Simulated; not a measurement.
# Cu2Sc2O4, r2SCAN +U: a self-consistent calculation at fixed positions

Program: an electronic-structure code (development build), plane waves with its own PAW datasets. The cell matches entry 4000164 of the Crystallography Open Database, at 0.990 times its volume per atom.

## Input

Lengths are in Å, energies in eV and positions fractional. Keys for the starting density, mixing and convergence are left out.

```yaml
crystal:
  lattice:
    - [3.21613226, 0.0, 0.0]
    - [-1.60806613, 2.78525524, 0.0]
    - [0.0, 0.0, 11.3728017]
  atoms:
    - { symbol: Cu, position: [0.3333, 0.6667, 0.25] }
    - { symbol: Cu, position: [0.6666, 0.3333, 0.75] }
    - { symbol: Sc, position: [0.0, 0.0, 0.0] }
    - { symbol: Sc, position: [0.0, 0.0, 0.5] }
    - { symbol: O, position: [0.3333, 0.6667, 0.08969] }
    - { symbol: O, position: [0.6666, 0.3333, 0.58969] }
    - { symbol: O, position: [0.3333, 0.6667, 0.41031] }
    - { symbol: O, position: [0.6667, 0.3334, 0.91031] }
kpoints:
  mp_grid: { grid: [6, 6, 2], shift: [0.0, 0.0, 0.0] }
magnetization:
  spin_polarized: false
scf:
  occupations: { method: gaussian, width: 0.2837 }
hamiltonian:
  pseudopotentials: { kind: paw }
  xc: r2scan
  hubbard:
    projectors: all-electron-ortho-atomic
    sites: [{ species: Cu, l: d, u_eff: 5.12 }]
basis:
  ecutwfc: 500
```

## Result

- Free energy: -19827.0082 eV per cell, -2478.3760 eV per atom (its zero depends on the PAW datasets)
- Energy extrapolated to zero smearing: -19827.0082 eV per cell
- Valence electrons: 84
- k-points at the start of the run: 40
- Spin: not polarised

Electrons near each atom are the smooth valence density's integral over a sphere (radii in Å: Cu 1.40, Sc 1.40, O 0.95). The spheres may overlap, only waves up to 11 Å⁻¹ are summed, and the values aren't ionic charges.

| Atom | Electrons |
|---|---|
| Cu 1 | 19.08 |
| Cu 2 | 19.08 |
| Sc 3 | 9.92 |
| Sc 4 | 9.92 |
| O 5 | 5.82 |
| O 6 | 5.82 |
| O 7 | 5.82 |
| O 8 | 5.82 |

Eigenvalues of the Hubbard occupation matrices (for one spin):

- Cu 1 3d: 0.89 1.00 1.00 1.00 1.00
- Cu 2 3d: 0.89 1.00 1.00 1.00 1.00

Long-wave Fourier components of the smooth valence density, as its integral over the cell times exp(-iG·r), in electrons:

| h k l | d, Å | Re | Im |
|---|---|---|---|
| 0 0 2 | 5.686 | -7.22 | 0.00 |
| 0 0 4 | 2.843 | 29.6 | 0.00 |
| 0 1 0 | 2.785 | -11.0 | 0.00 |
| 1 0 0 | 2.785 | -11.0 | -0.01 |
| 1 -1 0 | 2.785 | -11.0 | -0.01 |
| 0 1 1 | 2.705 | 31.8 | 0.00 |
| 0 1 -1 | 2.705 | -31.8 | 0.00 |
| 1 0 1 | 2.705 | -31.8 | -0.01 |
| 1 0 -1 | 2.705 | 31.8 | 0.01 |
| 1 -1 1 | 2.705 | 31.8 | 0.01 |
| 1 -1 -1 | 2.705 | -31.8 | -0.01 |
| 0 1 2 | 2.501 | 20.5 | 0.00 |
| 0 1 -2 | 2.501 | 20.5 | 0.00 |
| 1 0 2 | 2.501 | 20.5 | 0.01 |

This state isn't known to be the ground state.
